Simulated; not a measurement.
# O6IrBa2Ho, r2SCAN +U: a self-consistent calculation at fixed positions

Program: an electronic-structure code (development build), plane waves with its own PAW datasets. The cell is a known structure type with other elements put in, then strained and with its atoms displaced. It was generated, and needn't be a real material.

## Input

Lengths are in Å, energies in eV and positions fractional. Keys for the starting density, mixing and convergence are left out.

```yaml
crystal:
  lattice:
    - [-0.139817, 4.251567, 4.249309]
    - [4.110569, -0.077639, 4.187131]
    - [4.116562, 4.195382, -0.083632]
  atoms:
    - { symbol: O, position: [0.752907, 0.235626, 0.241998] }
    - { symbol: O, position: [0.28081, 0.728522, 0.223325] }
    - { symbol: O, position: [0.238246, 0.765443, 0.763351] }
    - { symbol: O, position: [0.775151, 0.205789, 0.77331] }
    - { symbol: O, position: [0.243636, 0.21059, 0.786236] }
    - { symbol: O, position: [0.797628, 0.735617, 0.250782] }
    - { symbol: Ir, position: [0.031384, 0.029184, 0.011412] }
    - { symbol: Ba, position: [0.253222, 0.253846, 0.22808] }
    - { symbol: Ba, position: [0.734046, 0.732993, 0.733017] }
    - { symbol: Ho, position: [0.50732, 0.518986, 0.477265] }
kpoints:
  mp_grid: { grid: [4, 4, 4], shift: [0.0, 0.5, 0.0] }
magnetization:
  spin_polarized: false
scf:
  occupations: { method: fermi_dirac }
hamiltonian:
  pseudopotentials: { kind: paw }
  xc: r2scan
  hubbard:
    projectors: all-electron-ortho-atomic
    sites:
      - { species: Ho, l: f, u_eff: 6.72 }
      - { species: Ir, l: d, u_eff: 1.53 }
basis:
  ecutwfc: 500
```

## Result

- Free energy: -38621.2336 eV per cell, -3862.1234 eV per atom (its zero depends on the PAW datasets)
- Energy extrapolated to zero smearing: -38621.1394 eV per cell
- Valence electrons: 94
- k-points at the start of the run: 32
- Spin: not polarised

Electrons near each atom are the smooth valence density's integral over a sphere (radii in Å: O 0.95, Ir 1.40, Ba 1.40, Ho 1.40). The spheres may overlap, only waves up to 11 Å⁻¹ are summed, and the values aren't ionic charges.

| Atom | Electrons |
|---|---|
| O 1 | 5.76 |
| O 2 | 5.75 |
| O 3 | 5.64 |
| O 4 | 5.60 |
| O 5 | 5.90 |
| O 6 | 5.66 |
| Ir 7 | 16.81 |
| Ba 8 | 7.36 |
| Ba 9 | 7.37 |
| Ho 10 | 19.15 |

Eigenvalues of the Hubbard occupation matrices (for one spin):

- Ir 7 5d: 0.47 0.48 0.64 0.89 0.97
- Ho 10 4f: 0.02 0.03 1.00 1.00 1.00 1.00 1.00

Long-wave Fourier components of the smooth valence density, as its integral over the cell times exp(-iG·r), in electrons:

| h k l | d, Å | Re | Im |
|---|---|---|---|
| 1 0 0 | 4.990 | -2.59 | -1.93 |
| 0 0 1 | 4.901 | 0.25 | -3.55 |
| 0 1 0 | 4.892 | -2.06 | 0.06 |
| 1 1 1 | 4.773 | -0.31 | -4.90 |
| 1 0 1 | 4.261 | 27.6 | -4.29 |
| 1 1 0 | 4.258 | 27.7 | -8.05 |
| 0 1 1 | 4.180 | 27.7 | -1.49 |
| 1 0 -1 | 3.036 | 21.0 | -6.30 |
| 1 -1 0 | 3.032 | 21.5 | 1.32 |
| 0 1 -1 | 3.021 | 21.4 | -9.32 |
| 2 1 1 | 3.003 | 19.2 | -1.85 |
| 1 1 2 | 2.938 | 18.7 | -3.16 |
| 1 2 1 | 2.933 | 18.1 | -4.66 |
| 2 1 0 | 2.592 | -8.04 | -1.67 |

This state isn't known to be the ground state.
